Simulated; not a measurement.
# F6PdZn, PBE: a self-consistent calculation at fixed positions

Program: an electronic-structure code (development build), plane waves with its own PAW datasets. The cell is strained, with displaced atoms. It was generated, and needn't be a real material.

## Input

Lengths are in Å, energies in eV and positions fractional. Keys for the starting density, mixing and convergence are left out.

```yaml
crystal:
  lattice:
    - [2.423061, 4.262723, 0.028949]
    - [-2.406675, 4.253262, 0.020136]
    - [0.002663, -2.812536, 4.424357]
  atoms:
    - { symbol: F, position: [0.214132, 0.590087, 0.727565] }
    - { symbol: F, position: [0.89455, 0.264182, 0.784248] }
    - { symbol: F, position: [0.634964, 0.892936, 0.770754] }
    - { symbol: F, position: [0.760185, 0.368539, 0.252982] }
    - { symbol: F, position: [0.078828, 0.786996, 0.253056] }
    - { symbol: F, position: [0.396177, 0.067502, 0.249993] }
    - { symbol: Pd, position: [0.003934, 0.997602, 0.997384] }
    - { symbol: Zn, position: [0.495913, 0.46477, 0.482768] }
kpoints:
  mp_grid: { grid: [5, 5, 4], shift: [0.0, 0.5, 0.5] }
magnetization:
  spin_polarized: false
scf:
  occupations: { method: fermi_dirac }
  lower_state_search: "off"
hamiltonian:
  pseudopotentials: { kind: paw }
  xc: pbe
basis:
  ecutwfc: 420
```

## Result

- Free energy: -15137.8219 eV per cell, -1892.2277 eV per atom (its zero depends on the PAW datasets)
- Energy extrapolated to zero smearing: -15137.8218 eV per cell
- Valence electrons: 72
- k-points at the start of the run: 50
- Spin: not polarised

Electrons near each atom are the smooth valence density's integral over a sphere (radii in Å: F 0.96, Pd 1.40, Zn 1.40). The spheres may overlap, only waves up to 11 Å⁻¹ are summed, and the values aren't ionic charges.

| Atom | Electrons |
|---|---|
| F 1 | 6.72 |
| F 2 | 6.78 |
| F 3 | 6.75 |
| F 4 | 6.76 |
| F 5 | 6.75 |
| F 6 | 6.77 |
| Pd 7 | 18.75 |
| Zn 8 | 11.76 |

Long-wave Fourier components of the smooth valence density, as its integral over the cell times exp(-iG·r), in electrons:

| h k l | d, Å | Re | Im |
|---|---|---|---|
| 0 0 1 | 4.441 | 5.46 | -1.07 |
| 1 1 -1 | 4.042 | 6.63 | -0.38 |
| 1 0 0 | 4.023 | 7.11 | 1.30 |
| 0 1 0 | 4.003 | 6.20 | -1.92 |
| 1 1 0 | 3.607 | 23.1 | 2.53 |
| 0 1 -1 | 3.545 | 24.8 | 3.35 |
| 1 0 -1 | 3.543 | 24.4 | -0.26 |
| 1 0 1 | 2.623 | 15.6 | 3.70 |
| 0 1 1 | 2.611 | 16.7 | -1.28 |
| 1 1 -2 | 2.608 | 13.7 | -0.41 |
| 2 1 -1 | 2.451 | 2.80 | -0.50 |
| 1 2 -1 | 2.443 | 3.59 | 1.96 |
| 1 -1 0 | 2.415 | 2.65 | -2.05 |
| 1 1 1 | 2.271 | -0.56 | -5.94 |

This state isn't known to be the ground state.
